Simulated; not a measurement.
# ThRh3, r2SCAN: a self-consistent calculation at fixed positions

Program: an electronic-structure code (development build), plane waves with its own PAW datasets. The cell is a known structure type with other elements put in, at an estimated volume. It was generated, and needn't be a real material.

## Input

Lengths are in Å, energies in eV and positions fractional. Keys for the starting density, mixing and convergence are left out.

```yaml
crystal:
  lattice:
    - [4.22480304, 0.0, 0.0]
    - [0.0, 4.22480304, 0.0]
    - [0.0, 0.0, 4.22480304]
  atoms:
    - { symbol: Th, position: [0.0, 0.0, 0.0] }
    - { symbol: Rh, position: [0.0, 0.5, 0.5] }
    - { symbol: Rh, position: [0.5, 0.0, 0.5] }
    - { symbol: Rh, position: [0.5, 0.5, 0.0] }
kpoints:
  mp_grid: { grid: [4, 4, 4], shift: [0.0, 0.0, 0.0] }
magnetization:
  spin_polarized: false
scf:
  occupations: { method: fermi_dirac, width: 0.023 }
  lower_state_search: "off"
hamiltonian:
  pseudopotentials: { kind: paw }
  xc: r2scan
basis:
  ecutwfc: 500
```

## Result

- Free energy: -32493.0614 eV per cell, -8123.2654 eV per atom (its zero depends on the PAW datasets)
- Energy extrapolated to zero smearing: -32493.0599 eV per cell
- Valence electrons: 63
- k-points at the start of the run: 10
- Spin: not polarised

Electrons near each atom are the smooth valence density's integral over a sphere (radii in Å: Th 1.40, Rh 1.40). The spheres may overlap, only waves up to 11 Å⁻¹ are summed, and the values aren't ionic charges.

| Atom | Electrons |
|---|---|
| Th 1 | 8.67 |
| Rh 2 | 16.21 |
| Rh 3 | 16.21 |
| Rh 4 | 16.21 |

Long-wave Fourier components of the smooth valence density, as its integral over the cell times exp(-iG·r), in electrons:

| h k l | d, Å | Re | Im |
|---|---|---|---|
| 0 0 1 | 4.225 | -6.85 | 0.00 |
| 0 1 0 | 4.225 | -6.85 | 0.00 |
| 1 0 0 | 4.225 | -6.85 | 0.00 |
| 0 1 1 | 2.987 | -6.92 | 0.00 |
| 0 1 -1 | 2.987 | -6.92 | 0.00 |
| 1 0 1 | 2.987 | -6.92 | 0.00 |
| 1 0 -1 | 2.987 | -6.92 | 0.00 |
| 1 1 0 | 2.987 | -6.92 | 0.00 |
| 1 -1 0 | 2.987 | -6.92 | 0.00 |
| 1 1 1 | 2.439 | 28.4 | 0.00 |
| 1 1 -1 | 2.439 | 28.4 | 0.00 |
| 1 -1 1 | 2.439 | 28.4 | 0.00 |
| 1 -1 -1 | 2.439 | 28.4 | 0.00 |
| 0 0 2 | 2.112 | 23.0 | 0.00 |

This state isn't known to be the ground state.
